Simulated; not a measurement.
# O, a composed functional: a self-consistent calculation at fixed positions

Program: an electronic-structure code (development build), plane waves with its own PAW datasets. The system is an isolated atom, molecule or cluster in a periodic box.

## Input

Lengths are in Å, energies in eV and positions fractional. Keys for the starting density, mixing and convergence are left out.

```yaml
crystal:
  lattice:
    - [9.592474, 0.0, 0.0]
    - [0.0, 8.367588, 0.0]
    - [0.0, 0.0, 8.943135]
  atoms:
    - { symbol: O, position: [0.703541, 0.917186, 0.393352] }
kpoints:
  mp_grid: { grid: [1, 1, 1], shift: [0.0, 0.0, 0.0] }
magnetization:
  spin_polarized: false
scf:
  occupations: { method: fermi_dirac }
  lower_state_search: "off"
hamiltonian:
  pseudopotentials: { kind: paw }
  xc: { exchange: rpbe, correlation: pbe }
basis:
  ecutwfc: 420
```

## Result

- Free energy: -562.4618 eV per cell, -562.4618 eV per atom (its zero depends on the PAW datasets)
- Energy extrapolated to zero smearing: -562.2708 eV per cell
- Valence electrons: 6
- k-points at the start of the run: 1
- Spin: not polarised

Electrons near each atom are the smooth valence density's integral over a sphere (radii in Å: O 0.95). The spheres may overlap, only waves up to 11 Å⁻¹ are summed, and the values aren't ionic charges.

| Atom | Electrons |
|---|---|
| O 1 | 5.00 |

Long-wave Fourier components of the smooth valence density, as its integral over the cell times exp(-iG·r), in electrons:

| h k l | d, Å | Re | Im |
|---|---|---|---|
| 1 0 0 | 9.592 | -1.66 | 5.53 |
| 0 0 1 | 8.943 | -4.50 | -3.56 |
| 0 1 0 | 8.368 | 4.95 | 2.84 |
| 1 0 1 | 6.541 | 4.53 | -3.16 |
| 1 0 -1 | 6.541 | -2.04 | -5.13 |
| 1 1 0 | 6.306 | -3.99 | 3.78 |
| 1 -1 0 | 6.306 | 1.24 | 5.35 |
| 0 1 1 | 6.110 | -2.03 | -5.07 |
| 0 1 -1 | 6.110 | -5.40 | 0.81 |
| 1 1 1 | 5.154 | 5.24 | -0.47 |
| 1 1 -1 | 5.154 | 0.75 | -5.21 |
| 1 -1 1 | 5.154 | 2.25 | -4.76 |
| 1 -1 -1 | 5.154 | -4.12 | -3.28 |
| 2 0 0 | 4.796 | -4.31 | -2.85 |

This state isn't known to be the ground state.
